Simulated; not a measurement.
# Cu2K2O4, PBE +U: a self-consistent calculation at fixed positions

Program: an electronic-structure code (development build), plane waves with its own PAW datasets. The cell is strained, with displaced atoms. It was generated, and needn't be a real material.

## Input

Lengths are in Å, energies in eV and positions fractional. Keys for the starting density, mixing and convergence are left out.

```yaml
crystal:
  lattice:
    - [4.371335, 0.033332, -0.04008]
    - [2.141102, -5.876654, -0.065955]
    - [0.049626, -0.04252, -5.456551]
  atoms:
    - { symbol: Cu, position: [0.020013, 0.984922, 0.744294] }
    - { symbol: Cu, position: [0.994763, 0.006066, 0.239933] }
    - { symbol: K, position: [0.301468, 0.398472, 0.742598] }
    - { symbol: K, position: [0.701728, 0.593286, 0.260287] }
    - { symbol: O, position: [0.105339, 0.804461, 0.003282] }
    - { symbol: O, position: [0.885214, 0.20951, 0.503426] }
    - { symbol: O, position: [0.886414, 0.211785, 0.983128] }
    - { symbol: O, position: [0.10195, 0.800449, 0.4947] }
kpoints:
  mp_grid: { grid: [5, 3, 4], shift: [0.0, 0.0, 0.0] }
magnetization:
  spin_polarized: true
scf:
  occupations: { method: tetrahedron }
hamiltonian:
  pseudopotentials: { kind: paw }
  xc: pbe
  hubbard:
    projectors: all-electron-ortho-atomic
    sites: [{ species: Cu, l: d, u: 2.37, j: 0.65 }]
    double_counting: amf
basis:
  ecutwfc: 420
```

## Result

- Free energy: -18593.8269 eV per cell, -2324.2284 eV per atom (its zero depends on the PAW datasets)
- Valence electrons: 80
- k-points at the start of the run: 31
- Spin: collinear, with every site's spin moment under 0.01 μB

Electrons near each atom are the smooth valence density's integral over a sphere (radii in Å: Cu 1.40, K 1.40, O 0.95). The spheres may overlap, only waves up to 11 Å⁻¹ are summed, and the values aren't ionic charges.

| Atom | Electrons |
|---|---|
| Cu 1 | 20.10 |
| Cu 2 | 19.90 |
| K 3 | 7.87 |
| K 4 | 7.87 |
| O 5 | 5.70 |
| O 6 | 5.60 |
| O 7 | 5.61 |
| O 8 | 5.68 |

Long-wave Fourier components of the smooth valence density, as the integral over the cell of the density times exp(-iG·r), in electrons:

| h k l | d, Å | Re | Im |
|---|---|---|---|
| 0 1 0 | 5.892 | 29.0 | 0.38 |
| 0 0 1 | 5.455 | -0.37 | 0.44 |
| 1 0 0 | 4.118 | 44.3 | -0.91 |
| 1 1 0 | 4.077 | 45.6 | -0.78 |
| 0 1 1 | 4.035 | 7.08 | 0.03 |
| 0 1 -1 | 3.972 | -4.91 | -0.37 |
| 1 0 1 | 3.306 | 12.8 | -0.07 |
| 1 1 1 | 3.302 | -9.02 | -0.02 |
| 1 0 -1 | 3.268 | -11.6 | -0.17 |
| 1 1 -1 | 3.231 | 10.1 | -0.26 |
| 0 2 0 | 2.946 | 16.5 | 3.01 |
| 1 -1 0 | 2.944 | 29.1 | -2.89 |
| 1 2 0 | 2.899 | 30.5 | 0.89 |
| 0 0 2 | 2.728 | -19.7 | -1.75 |

This state isn't known to be the ground state.
